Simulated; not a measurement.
# Y4F4O4, PBE: a self-consistent calculation at fixed positions

Program: an electronic-structure code (development build), plane waves with its own PAW datasets. The cell is strained, with displaced atoms. It was generated, and needn't be a real material.

## Input

Lengths are in Å, energies in eV and positions fractional. Keys for the starting density, mixing and convergence are left out.

```yaml
crystal:
  lattice:
    - [5.765657, 3.223998, 0.119608]
    - [-1.940482, 3.256209, -0.037653]
    - [2.052281, 1.077849, 6.344601]
  atoms:
    - { symbol: "Y", position: [0.273386, 0.532318, 0.694493] }
    - { symbol: "Y", position: [0.74809, 0.005245, 0.734929] }
    - { symbol: "Y", position: [0.258795, 0.027335, 0.249377] }
    - { symbol: "Y", position: [0.72865, 0.482662, 0.293719] }
    - { symbol: F, position: [0.132692, 0.496894, 0.13464] }
    - { symbol: F, position: [0.649279, 0.014914, 0.113446] }
    - { symbol: F, position: [0.391988, 5.6e-05, 0.836103] }
    - { symbol: F, position: [0.874308, 0.471352, 0.888884] }
    - { symbol: O, position: [0.366345, 0.497798, 0.32958] }
    - { symbol: O, position: [0.860358, 0.000736, 0.353719] }
    - { symbol: O, position: [0.107691, 0.991559, 0.655056] }
    - { symbol: O, position: [0.603961, 0.505226, 0.642826] }
kpoints:
  mp_grid: { grid: [3, 5, 3], shift: [0.0, 0.0, 0.0] }
magnetization:
  spin_polarized: false
scf:
  occupations: { method: fermi_dirac }
  lower_state_search: "off"
hamiltonian:
  pseudopotentials: { kind: paw }
  xc: pbe
basis:
  ecutwfc: 420
```

## Result

- Free energy: -20921.1624 eV per cell, -1743.4302 eV per atom (its zero depends on the PAW datasets)
- Energy extrapolated to zero smearing: -20921.1624 eV per cell
- Valence electrons: 96
- k-points at the start of the run: 23
- Spin: not polarised

Electrons near each atom are the smooth valence density's integral over a sphere (radii in Å: Y 1.40, F 0.96, O 0.95). The spheres may overlap, only waves up to 11 Å⁻¹ are summed, and the values aren't ionic charges.

| Atom | Electrons |
|---|---|
| Y 1 | 9.14 |
| Y 2 | 8.98 |
| Y 3 | 9.04 |
| Y 4 | 9.11 |
| F 5 | 6.75 |
| F 6 | 6.76 |
| F 7 | 6.78 |
| F 8 | 6.74 |
| O 9 | 5.80 |
| O 10 | 5.74 |
| O 11 | 5.73 |
| O 12 | 5.80 |

Long-wave Fourier components of the smooth valence density, as its integral over the cell times exp(-iG·r), in electrons:

| h k l | d, Å | Re | Im |
|---|---|---|---|
| 0 0 1 | 6.301 | -1.35 | 0.05 |
| 1 0 0 | 6.163 | -3.13 | 1.10 |
| 1 0 1 | 5.505 | 1.09 | -0.07 |
| 0 1 0 | 3.789 | 0.09 | -2.16 |
| 1 0 -1 | 3.779 | 1.72 | 2.44 |
| 1 0 2 | 3.332 | -2.75 | 4.94 |
| 0 1 -1 | 3.275 | 4.49 | -4.45 |
| 2 0 1 | 3.271 | -0.72 | 5.40 |
| 1 -1 0 | 3.255 | -2.53 | 3.02 |
| 0 1 1 | 3.220 | -0.88 | 1.04 |
| 1 1 0 | 3.200 | 1.61 | 2.21 |
| 1 -1 1 | 3.171 | -18.8 | -1.75 |
| 0 0 2 | 3.150 | -28.3 | -2.91 |
| 2 0 0 | 3.081 | -21.6 | 0.89 |

This state isn't known to be the ground state.
